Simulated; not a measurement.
# Ir2Y6, PBE: a self-consistent calculation at fixed positions

Program: an electronic-structure code (development build), plane waves with its own PAW datasets. The cell is a known structure type with other elements put in, then strained and with its atoms displaced. It was generated, and needn't be a real material.

## Input

Lengths are in Å, energies in eV and positions fractional. Keys for the starting density, mixing and convergence are left out.

```yaml
crystal:
  lattice:
    - [6.02515, 0.010034, -0.100701]
    - [0.010034, 5.889026, 0.101354]
    - [-0.100701, 0.101354, 5.949966]
  atoms:
    - { symbol: Ir, position: [0.003977, 0.995956, 0.99622] }
    - { symbol: Ir, position: [0.493432, 0.494397, 0.510516] }
    - { symbol: "Y", position: [0.256974, 0.996008, 0.50789] }
    - { symbol: "Y", position: [0.490963, 0.755137, 0.003335] }
    - { symbol: "Y", position: [0.755013, 0.004317, 0.501318] }
    - { symbol: "Y", position: [0.49824, 0.247156, 0.007438] }
    - { symbol: "Y", position: [0.005626, 0.498121, 0.757412] }
    - { symbol: "Y", position: [0.998928, 0.493584, 0.249012] }
kpoints:
  mp_grid: { grid: [3, 3, 3], shift: [0.5, 0.5, 0.0] }
magnetization:
  spin_polarized: false
scf:
  occupations: { method: fermi_dirac, width: 0.096 }
  lower_state_search: "off"
hamiltonian:
  pseudopotentials: { kind: paw }
  xc: pbe
basis:
  ecutwfc: 420
```

## Result

- Free energy: -46963.3557 eV per cell, -5870.4195 eV per atom (its zero depends on the PAW datasets)
- Energy extrapolated to zero smearing: -46963.1335 eV per cell
- Valence electrons: 100
- k-points at the start of the run: 14
- Spin: not polarised

Electrons near each atom are the smooth valence density's integral over a sphere (radii in Å: Ir 1.40, Y 1.40). The spheres may overlap, only waves up to 11 Å⁻¹ are summed, and the values aren't ionic charges.

| Atom | Electrons |
|---|---|
| Ir 1 | 15.66 |
| Ir 2 | 15.65 |
| Y 3 | 8.92 |
| Y 4 | 8.94 |
| Y 5 | 8.91 |
| Y 6 | 8.94 |
| Y 7 | 8.93 |
| Y 8 | 8.93 |

Long-wave Fourier components of the smooth valence density, as its integral over the cell times exp(-iG·r), in electrons:

| h k l | d, Å | Re | Im |
|---|---|---|---|
| 1 0 0 | 6.022 | -0.09 | -1.85 |
| 0 0 1 | 5.945 | 0.51 | 1.25 |
| 0 1 0 | 5.886 | 0.44 | -0.63 |
| 1 0 -1 | 4.304 | 11.3 | -0.23 |
| 0 1 1 | 4.256 | 11.0 | 0.67 |
| 1 1 0 | 4.219 | 11.6 | 0.82 |
| 1 -1 0 | 4.201 | 10.2 | 0.01 |
| 1 0 1 | 4.161 | 12.4 | -0.38 |
| 0 1 -1 | 4.113 | 11.7 | 0.93 |
| 1 -1 -1 | 3.511 | -0.54 | -1.71 |
| 1 1 1 | 3.442 | -0.62 | 0.17 |
| 1 1 -1 | 3.439 | -0.45 | -1.86 |
| 1 -1 1 | 3.356 | -0.47 | 0.35 |
| 2 0 0 | 3.011 | 30.5 | 1.50 |

This state isn't known to be the ground state.
